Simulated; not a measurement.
# F5NaBiCs2, PBE: a self-consistent calculation at fixed positions

Program: an electronic-structure code (development build), plane waves with its own PAW datasets. The cell is a crystal's, with a point defect. It was generated, and needn't be a real material.

## Input

Lengths are in Å, energies in eV and positions fractional. Keys for the starting density, mixing and convergence are left out.

```yaml
crystal:
  lattice:
    - [-0.095987, 4.465101, 4.557206]
    - [4.439455, -0.000141, 4.46136]
    - [4.575732, 4.505532, -0.136419]
  atoms:
    - { symbol: F, position: [0.759934, 0.243688, 0.230035] }
    - { symbol: F, position: [0.239201, 0.749998, 0.234843] }
    - { symbol: F, position: [0.749274, 0.243126, 0.745752] }
    - { symbol: F, position: [0.231444, 0.246885, 0.760197] }
    - { symbol: F, position: [0.788746, 0.741405, 0.230887] }
    - { symbol: Na, position: [0.499522, 0.518506, 0.470165] }
    - { symbol: Bi, position: [0.993593, 0.001881, 0.98481] }
    - { symbol: Cs, position: [0.268696, 0.241378, 0.236893] }
    - { symbol: Cs, position: [0.745358, 0.741103, 0.75628] }
kpoints:
  mp_grid: { grid: [4, 4, 4], shift: [0.0, 0.5, 0.5] }
magnetization:
  spin_polarized: false
scf:
  occupations: { method: fermi_dirac }
  lower_state_search: "off"
hamiltonian:
  pseudopotentials: { kind: paw }
  xc: pbe
total_charge: -2
basis:
  ecutwfc: 420
```

## Result

- Free energy: -29255.6518 eV per cell, -3250.6280 eV per atom (its zero depends on the PAW datasets)
- Energy extrapolated to zero smearing: -29255.6094 eV per cell
- Valence electrons: 79
- k-points at the start of the run: 32
- Spin: not polarised

Electrons near each atom are the smooth valence density's integral over a sphere (radii in Å: F 0.96, Na 1.40, Bi 1.40, Cs 1.40). The spheres may overlap, only waves up to 11 Å⁻¹ are summed, and the values aren't ionic charges.

| Atom | Electrons |
|---|---|
| F 1 | 6.74 |
| F 2 | 6.73 |
| F 3 | 6.74 |
| F 4 | 6.73 |
| F 5 | 6.75 |
| Na 6 | 8.44 |
| Bi 7 | 13.08 |
| Cs 8 | 6.78 |
| Cs 9 | 6.78 |

Long-wave Fourier components of the smooth valence density, as its integral over the cell times exp(-iG·r), in electrons:

| h k l | d, Å | Re | Im |
|---|---|---|---|
| 0 0 1 | 5.360 | 7.25 | -6.54 |
| 1 0 0 | 5.296 | 6.19 | 6.67 |
| 0 1 0 | 5.152 | 4.17 | -5.55 |
| 1 1 1 | 5.152 | 6.05 | -5.35 |
| 1 1 0 | 4.573 | 14.7 | 0.26 |
| 0 1 1 | 4.551 | 26.6 | 1.51 |
| 1 0 1 | 4.485 | 14.3 | 1.88 |
| 1 0 -1 | 3.311 | 17.2 | -0.46 |
| 0 1 -1 | 3.216 | 4.84 | -2.91 |
| 1 1 2 | 3.208 | 16.1 | 1.01 |
| 2 1 1 | 3.188 | 5.32 | 0.98 |
| 1 -1 0 | 3.181 | 15.6 | -0.19 |
| 1 2 1 | 3.147 | 15.7 | 1.61 |
| 1 1 -1 | 2.800 | -1.09 | 6.77 |

This state isn't known to be the ground state.
